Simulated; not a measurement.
# Zr2Mo4, r2SCAN +U: a self-consistent calculation at fixed positions

Program: an electronic-structure code (development build), plane waves with its own PAW datasets. The cell is strained, with displaced atoms. It was generated, and needn't be a real material.

## Input

Lengths are in Å, energies in eV and positions fractional. Keys for the starting density, mixing and convergence are left out.

```yaml
crystal:
  lattice:
    - [0.114911, 3.892671, 3.874782]
    - [3.902248, 0.001789, 3.987903]
    - [3.837139, 3.940684, 0.066898]
  atoms:
    - { symbol: Zr, position: [0.027637, 0.902112, 0.052456] }
    - { symbol: Zr, position: [0.287233, 0.217453, 0.2627] }
    - { symbol: Mo, position: [0.585595, 0.71883, 0.567628] }
    - { symbol: Mo, position: [0.122993, 0.636346, 0.677808] }
    - { symbol: Mo, position: [0.61352, 0.587881, 0.180504] }
    - { symbol: Mo, position: [0.632587, 0.096744, 0.680274] }
kpoints:
  mp_grid: { grid: [4, 4, 4], shift: [0.0, 0.0, 0.0] }
magnetization:
  spin_polarized: false
scf:
  occupations: { method: fermi_dirac }
  lower_state_search: "off"
hamiltonian:
  pseudopotentials: { kind: paw }
  xc: r2scan
  hubbard:
    projectors: all-electron-ortho-atomic
    sites: [{ species: Mo, l: d, u_eff: 0.63 }]
basis:
  ecutwfc: 500
```

## Result

- Free energy: -28255.2282 eV per cell, -4709.2047 eV per atom (its zero depends on the PAW datasets)
- Energy extrapolated to zero smearing: -28255.1194 eV per cell
- Valence electrons: 80
- k-points at the start of the run: 36
- Spin: not polarised

Electrons near each atom are the smooth valence density's integral over a sphere (radii in Å: Zr 1.40, Mo 1.40). The spheres may overlap, only waves up to 11 Å⁻¹ are summed, and the values aren't ionic charges.

| Atom | Electrons |
|---|---|
| Zr 1 | 10.06 |
| Zr 2 | 10.05 |
| Mo 3 | 13.02 |
| Mo 4 | 12.86 |
| Mo 5 | 12.81 |
| Mo 6 | 12.72 |

Eigenvalues of the Hubbard occupation matrices (for one spin):

- Mo 3 4d: 0.46 0.48 0.52 0.59 0.63
- Mo 4 4d: 0.47 0.50 0.53 0.56 0.61
- Mo 5 4d: 0.46 0.48 0.49 0.61 0.63
- Mo 6 4d: 0.46 0.49 0.52 0.57 0.62

Long-wave Fourier components of the smooth valence density, as the integral over the cell of the density times exp(-iG·r), in electrons:

| h k l | d, Å | Re | Im |
|---|---|---|---|
| 1 1 1 | 4.545 | -9.84 | 0.17 |
| 0 1 0 | 4.541 | -0.57 | 14.6 |
| 0 0 1 | 4.439 | -6.93 | 2.63 |
| 1 0 0 | 4.366 | -10.1 | 3.01 |
| 1 0 1 | 3.915 | 6.99 | 0.29 |
| 1 1 0 | 3.894 | -1.79 | 4.38 |
| 0 1 1 | 3.809 | -3.46 | 1.98 |
| 1 2 1 | 2.789 | 9.58 | 6.32 |
| 0 1 -1 | 2.778 | 7.13 | -5.56 |
| 1 1 2 | 2.748 | 8.45 | -10.4 |
| 2 1 1 | 2.744 | 10.6 | -3.03 |
| 1 -1 0 | 2.712 | 6.12 | -0.88 |
| 1 0 -1 | 2.662 | 10.6 | -3.81 |
| 1 2 0 | 2.381 | 6.43 | 14.3 |

This state isn't known to be the ground state.
